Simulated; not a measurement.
# Ta2Se4Pb2, PBE: a self-consistent calculation at fixed positions

Program: an electronic-structure code (development build), plane waves with its own PAW datasets. The cell is strained, with displaced atoms. It was generated, and needn't be a real material.

## Input

Lengths are in Å, energies in eV and positions fractional. Keys for the starting density, mixing and convergence are left out.

```yaml
crystal:
  lattice:
    - [5.119701, 2.884615, 0.011513]
    - [-1.718713, 2.905652, 0.042469]
    - [3.377137, 0.098483, 9.322279]
  atoms:
    - { symbol: Ta, position: [0.438677, 0.247419, 0.451661] }
    - { symbol: Ta, position: [0.925538, 0.767832, 0.509979] }
    - { symbol: Se, position: [0.341136, 0.68778, 0.315216] }
    - { symbol: Se, position: [0.807567, 0.28643, 0.271992] }
    - { symbol: Se, position: [0.1483, 0.85186, 0.695307] }
    - { symbol: Se, position: [0.67905, 0.403618, 0.68283] }
    - { symbol: Pb, position: [0.03299, 0.930768, 0.953819] }
    - { symbol: Pb, position: [0.489467, 0.555923, 0.01446] }
kpoints:
  mp_grid: { grid: [3, 5, 2], shift: [0.0, 0.0, 0.0] }
magnetization:
  spin_polarized: false
scf:
  occupations: { method: fermi_dirac }
  lower_state_search: "off"
hamiltonian:
  pseudopotentials: { kind: paw }
  xc: pbe
basis:
  ecutwfc: 420
```

## Result

- Free energy: -65554.4868 eV per cell, -8194.3109 eV per atom (its zero depends on the PAW datasets)
- Energy extrapolated to zero smearing: -65554.4234 eV per cell
- Valence electrons: 118
- k-points at the start of the run: 16
- Spin: not polarised

Electrons near each atom are the smooth valence density's integral over a sphere (radii in Å: Ta 1.40, Se 1.40, Pb 1.40). The spheres may overlap, only waves up to 11 Å⁻¹ are summed, and the values aren't ionic charges.

| Atom | Electrons |
|---|---|
| Ta 1 | 11.47 |
| Ta 2 | 11.22 |
| Se 3 | 15.60 |
| Se 4 | 15.14 |
| Se 5 | 15.25 |
| Se 6 | 15.19 |
| Pb 7 | 12.12 |
| Pb 8 | 11.98 |

Long-wave Fourier components of the smooth valence density, as the integral over the cell of the density times exp(-iG·r), in electrons:

| h k l | d, Å | Re | Im |
|---|---|---|---|
| 0 0 1 | 9.335 | -17.7 | -1.12 |
| 1 0 1 | 5.611 | 1.74 | 9.69 |
| 1 0 0 | 5.597 | -0.85 | 0.46 |
| 0 0 2 | 4.668 | -5.10 | 2.99 |
| 1 0 2 | 4.281 | 7.90 | -8.48 |
| 1 0 -1 | 4.263 | 0.85 | -12.8 |
| 0 1 0 | 3.335 | -8.97 | 8.33 |
| 0 1 -1 | 3.306 | 9.71 | -4.54 |
| 1 0 3 | 3.158 | -17.6 | 8.20 |
| 1 0 -2 | 3.145 | -10.7 | -1.38 |
| 0 0 3 | 3.112 | 37.1 | 4.58 |
| 0 1 1 | 2.998 | -4.72 | 9.19 |
| 1 -1 1 | 2.953 | 41.2 | 26.2 |
| 2 0 1 | 2.938 | 47.3 | -6.05 |

This state isn't known to be the ground state.
